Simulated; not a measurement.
# Nb6Sn2, r2SCAN: a self-consistent calculation at fixed positions

Program: an electronic-structure code (development build), plane waves with its own PAW datasets. The cell is a known structure type with other elements put in, at an estimated volume. It was generated, and needn't be a real material.

## Input

Lengths are in Å, energies in eV and positions fractional. Keys for the starting density, mixing and convergence are left out.

```yaml
crystal:
  lattice:
    - [5.178203, 0.0, 0.0]
    - [0.0, 5.178203, 0.0]
    - [0.0, 0.0, 5.178203]
  atoms:
    - { symbol: Nb, position: [0.25, 0.0, 0.5] }
    - { symbol: Nb, position: [0.5, 0.75, 0.0] }
    - { symbol: Nb, position: [0.75, 0.0, 0.5] }
    - { symbol: Nb, position: [0.5, 0.25, 0.0] }
    - { symbol: Nb, position: [0.0, 0.5, 0.75] }
    - { symbol: Nb, position: [0.0, 0.5, 0.25] }
    - { symbol: Sn, position: [0.0, 0.0, 0.0] }
    - { symbol: Sn, position: [0.5, 0.5, 0.5] }
kpoints:
  mp_grid: { grid: [4, 4, 4], shift: [0.5, 0.5, 0.5] }
magnetization:
  spin_polarized: false
scf:
  occupations: { method: fermi_dirac }
  lower_state_search: "off"
hamiltonian:
  pseudopotentials: { kind: paw }
  xc: r2scan
basis:
  ecutwfc: 500
```

## Result

- Free energy: -39460.6085 eV per cell, -4932.5761 eV per atom (its zero depends on the PAW datasets)
- Energy extrapolated to zero smearing: -39460.4599 eV per cell
- Valence electrons: 106
- k-points at the start of the run: 4
- Spin: not polarised

Electrons near each atom are the smooth valence density's integral over a sphere (radii in Å: Nb 1.40, Sn 1.40). The spheres may overlap, only waves up to 11 Å⁻¹ are summed, and the values aren't ionic charges.

| Atom | Electrons |
|---|---|
| Nb 1 | 11.57 |
| Nb 2 | 11.57 |
| Nb 3 | 11.57 |
| Nb 4 | 11.57 |
| Nb 5 | 11.57 |
| Nb 6 | 11.57 |
| Sn 7 | 12.74 |
| Sn 8 | 12.74 |

Long-wave Fourier components of the smooth valence density, as its integral over the cell times exp(-iG·r), in electrons:

| h k l | d, Å | Re | Im |
|---|---|---|---|
| 0 1 1 | 3.662 | 2.47 | 0.00 |
| 0 1 -1 | 3.662 | 2.47 | 0.00 |
| 1 0 1 | 3.662 | 2.47 | 0.00 |
| 1 0 -1 | 3.662 | 2.47 | 0.00 |
| 1 1 0 | 3.662 | 2.47 | 0.00 |
| 1 -1 0 | 3.662 | 2.47 | 0.00 |
| 0 0 2 | 2.589 | 25.6 | 0.00 |
| 0 2 0 | 2.589 | 25.6 | 0.00 |
| 2 0 0 | 2.589 | 25.6 | 0.00 |
| 0 1 2 | 2.316 | 19.0 | 0.00 |
| 0 1 -2 | 2.316 | 19.0 | 0.00 |
| 0 2 1 | 2.316 | -19.0 | 0.00 |
| 0 2 -1 | 2.316 | -19.0 | 0.00 |
| 1 0 2 | 2.316 | -19.0 | 0.00 |

This state isn't known to be the ground state.
